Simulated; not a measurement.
# C3VCu, a composed functional +U: a self-consistent calculation at fixed positions

Program: an electronic-structure code (development build), plane waves with its own PAW datasets. The cell is a known structure type with other elements put in, at an estimated volume, with no exact symmetry. It was generated, and needn't be a real material.

## Input

Lengths are in Å, energies in eV and positions fractional. Keys for the starting density, mixing and convergence are left out.

```yaml
crystal:
  lattice:
    - [4.878279, 0.0, 0.0]
    - [2.33286, 4.768286, 0.0]
    - [-2.364422, 1.126752, 4.058102]
  atoms:
    - { symbol: C, position: [0.3546, 0.2248, 0.9717] }
    - { symbol: V, position: [0.2087, 0.9368, 0.852] }
    - { symbol: C, position: [0.0112, 0.7636, 0.5628] }
    - { symbol: C, position: [0.2734, 0.7679, 0.2073] }
    - { symbol: Cu, position: [0.2214, 0.429, 0.3612] }
kpoints:
  mp_grid: { grid: [5, 4, 5], shift: [0.0, 0.5, 0.0] }
magnetization:
  spin_polarized: false
scf:
  occupations: { method: fermi_dirac }
  lower_state_search: "off"
hamiltonian:
  pseudopotentials: { kind: paw }
  xc: { exchange: r2scan, correlation: pbe }
  hubbard:
    projectors: all-electron-ortho-atomic
    sites: [{ species: V, l: d, u_eff: 3.19 }]
basis:
  ecutwfc: 500
```

## Result

- Free energy: -10284.3655 eV per cell, -2056.8731 eV per atom (its zero depends on the PAW datasets)
- Energy extrapolated to zero smearing: -10284.3027 eV per cell
- Valence electrons: 44
- k-points at the start of the run: 50
- Spin: not polarised

Electrons near each atom are the smooth valence density's integral over a sphere (radii in Å: C 1.06, V 1.40, Cu 1.40). The spheres may overlap, only waves up to 11 Å⁻¹ are summed, and the values aren't ionic charges.

| Atom | Electrons |
|---|---|
| C 1 | 3.30 |
| V 2 | 13.10 |
| C 3 | 3.48 |
| C 4 | 3.52 |
| Cu 5 | 18.25 |

Eigenvalues of the Hubbard occupation matrices (for one spin):

- V 2 3d: 0.13 0.34 0.41 0.48 0.50

Long-wave Fourier components of the smooth valence density, as its integral over the cell times exp(-iG·r), in electrons:

| h k l | d, Å | Re | Im |
|---|---|---|---|
| 0 1 0 | 4.595 | -4.33 | 0.07 |
| 0 0 1 | 4.058 | -3.46 | -5.78 |
| 1 0 -1 | 4.019 | 1.94 | 0.45 |
| 1 1 0 | 4.019 | -2.68 | 8.94 |
| 1 0 0 | 3.682 | 5.94 | -29.6 |
| 1 1 -1 | 3.563 | -6.24 | -22.4 |
| 0 1 1 | 3.549 | 8.49 | 19.3 |
| 0 1 -1 | 2.704 | 18.1 | -12.8 |
| 1 -1 -1 | 2.675 | -19.7 | -11.3 |
| 1 2 0 | 2.628 | 17.8 | -6.02 |
| 1 1 1 | 2.450 | 17.6 | -3.59 |
| 2 1 -1 | 2.438 | -17.1 | -1.38 |
| 1 0 -2 | 2.415 | -18.8 | 1.58 |
| 1 -1 0 | 2.355 | 1.94 | 2.66 |

This state isn't known to be the ground state.
